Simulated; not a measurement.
# Ge12Mg24, PBE: a self-consistent calculation at fixed positions

Program: an electronic-structure code (development build), plane waves with its own PAW datasets. The cell is a slab in vacuum. It was generated, and needn't be a real material.

## Input

Lengths are in Å, energies in eV and positions fractional. Keys for the starting density, mixing and convergence are left out.

```yaml
crystal:
  lattice:
    - [4.602685, 0.0, 0.0]
    - [2.218858, -3.910033, 0.0]
    - [0.0, 0.0, 61.05315183]
  atoms:
    - { symbol: Ge, position: [0.076767, 0.040366, 0.13922295] }
    - { symbol: Ge, position: [0.399793, 0.3217, 0.19686689] }
    - { symbol: Ge, position: [0.651719, 0.80529, 0.26090676] }
    - { symbol: Ge, position: [0.012701, 0.153803, 0.32306119] }
    - { symbol: Ge, position: [0.374935, 0.435166, 0.38967812] }
    - { symbol: Ge, position: [0.644696, 0.881775, 0.44496183] }
    - { symbol: Ge, position: [0.054521, 0.280157, 0.50893485] }
    - { symbol: Ge, position: [0.333158, 0.574935, 0.56485961] }
    - { symbol: Ge, position: [0.632756, 0.087191, 0.63006245] }
    - { symbol: Ge, position: [0.031986, 0.377304, 0.69154584] }
    - { symbol: Ge, position: [0.333382, 0.779236, 0.7608658] }
    - { symbol: Ge, position: [0.703602, 0.059908, 0.81896225] }
    - { symbol: Mg, position: [0.4246, 0.364886, 0.15401424] }
    - { symbol: Mg, position: [0.792755, 0.693036, 0.22350903] }
    - { symbol: Mg, position: [0.064191, 0.182874, 0.27998143] }
    - { symbol: Mg, position: [0.305292, 0.536218, 0.33643925] }
    - { symbol: Mg, position: [0.71104, 0.897376, 0.39238801] }
    - { symbol: Mg, position: [0.8998, 0.258839, 0.46408277] }
    - { symbol: Mg, position: [0.356768, 0.519011, 0.52592525] }
    - { symbol: Mg, position: [0.607342, 0.951547, 0.58986142] }
    - { symbol: Mg, position: [0.02752, 0.379304, 0.64248323] }
    - { symbol: Mg, position: [0.298955, 0.780151, 0.71387975] }
    - { symbol: Mg, position: [0.641047, 0.004711, 0.76880779] }
    - { symbol: Mg, position: [0.029613, 0.340251, 0.8241035] }
    - { symbol: Mg, position: [0.112316, 0.034163, 0.18758795] }
    - { symbol: Mg, position: [0.331911, 0.525533, 0.24305678] }
    - { symbol: Mg, position: [0.584534, 0.952014, 0.30945173] }
    - { symbol: Mg, position: [0.097351, 0.140209, 0.36991441] }
    - { symbol: Mg, position: [0.351212, 0.527315, 0.43024424] }
    - { symbol: Mg, position: [0.619428, 0.954068, 0.4952774] }
    - { symbol: Mg, position: [0.881456, 0.450162, 0.55385206] }
    - { symbol: Mg, position: [0.407943, 0.601277, 0.60994737] }
    - { symbol: Mg, position: [0.604933, 0.060885, 0.67235547] }
    - { symbol: Mg, position: [0.098779, 0.320037, 0.73874015] }
    - { symbol: Mg, position: [0.373384, 0.683492, 0.79380703] }
    - { symbol: Mg, position: [0.695944, 0.039786, 0.86077705] }
kpoints:
  mp_grid: { grid: [5, 5, 1], shift: [0.0, 0.5, 0.0] }
magnetization:
  spin_polarized: false
scf:
  occupations: { method: cold, width: 0.1172 }
  lower_state_search: "off"
hamiltonian:
  pseudopotentials: { kind: paw }
  xc: pbe
efield:
  axis: 3
  dipole_correction: true
basis:
  ecutwfc: 420
```

## Result

- Free energy: -97704.3146 eV per cell, -2714.0087 eV per atom (its zero depends on the PAW datasets)
- Energy extrapolated to zero smearing: -97704.3128 eV per cell
- Valence electrons: 408
- k-points at the start of the run: 13
- Spin: not polarised

Electrons near each atom are the smooth valence density's integral over a sphere (radii in Å: Ge 1.40, Mg 1.40). The spheres may overlap, only waves up to 11 Å⁻¹ are summed, and the values aren't ionic charges.

| Atom | Electrons |
|---|---|
| Ge 1 | 12.60 |
| Ge 2 | 12.97 |
| Ge 3 | 13.07 |
| Ge 4 | 13.12 |
| Ge 5 | 13.20 |
| Ge 6 | 12.91 |
| Ge 7 | 13.08 |
| Ge 8 | 13.13 |
| Ge 9 | 13.17 |
| Ge 10 | 12.89 |
| Ge 11 | 13.40 |
| Ge 12 | 13.04 |
| Mg 13 | 8.91 |
| Mg 14 | 9.03 |
| Mg 15 | 8.95 |
| Mg 16 | 8.94 |
| Mg 17 | 9.22 |
| Mg 18 | 8.85 |
| Mg 19 | 9.16 |
| Mg 20 | 9.00 |
| Mg 21 | 8.92 |
| Mg 22 | 8.86 |
| Mg 23 | 9.20 |
| Mg 24 | 8.97 |
| Mg 25 | 8.99 |
| Mg 26 | 8.98 |
| Mg 27 | 9.03 |
| Mg 28 | 8.96 |
| Mg 29 | 8.98 |
| Mg 30 | 8.96 |
| Mg 31 | 9.08 |
| Mg 32 | 9.09 |
| Mg 33 | 8.93 |
| Mg 34 | 8.97 |
| Mg 35 | 9.36 |
| Mg 36 | 8.72 |

Long-wave Fourier components of the smooth valence density, as its integral over the cell times exp(-iG·r), in electrons:

| h k l | d, Å | Re | Im |
|---|---|---|---|
| 0 0 1 | 61.053 | -129 | -4.06 |
| 0 0 2 | 30.527 | -86.4 | -4.82 |
| 0 0 3 | 20.351 | -37.9 | -1.69 |
| 0 0 4 | 15.263 | 7.63 | -7.04 |
| 0 0 5 | 12.211 | 33.9 | 10.3 |
| 0 0 6 | 10.175 | 21.0 | 9.52 |
| 0 0 7 | 8.722 | 3.76 | 3.57 |
| 0 0 8 | 7.632 | -0.35 | -10.9 |
| 0 0 9 | 6.784 | -10.1 | -0.42 |
| 0 0 10 | 6.105 | -9.49 | -12.2 |
| 0 0 11 | 5.550 | -10.6 | 1.75 |
| 0 0 12 | 5.088 | 0.83 | 7.73 |
| 0 0 13 | 4.696 | 19.0 | 5.84 |
| 0 0 14 | 4.361 | -16.7 | 12.7 |

This state isn't known to be the ground state.
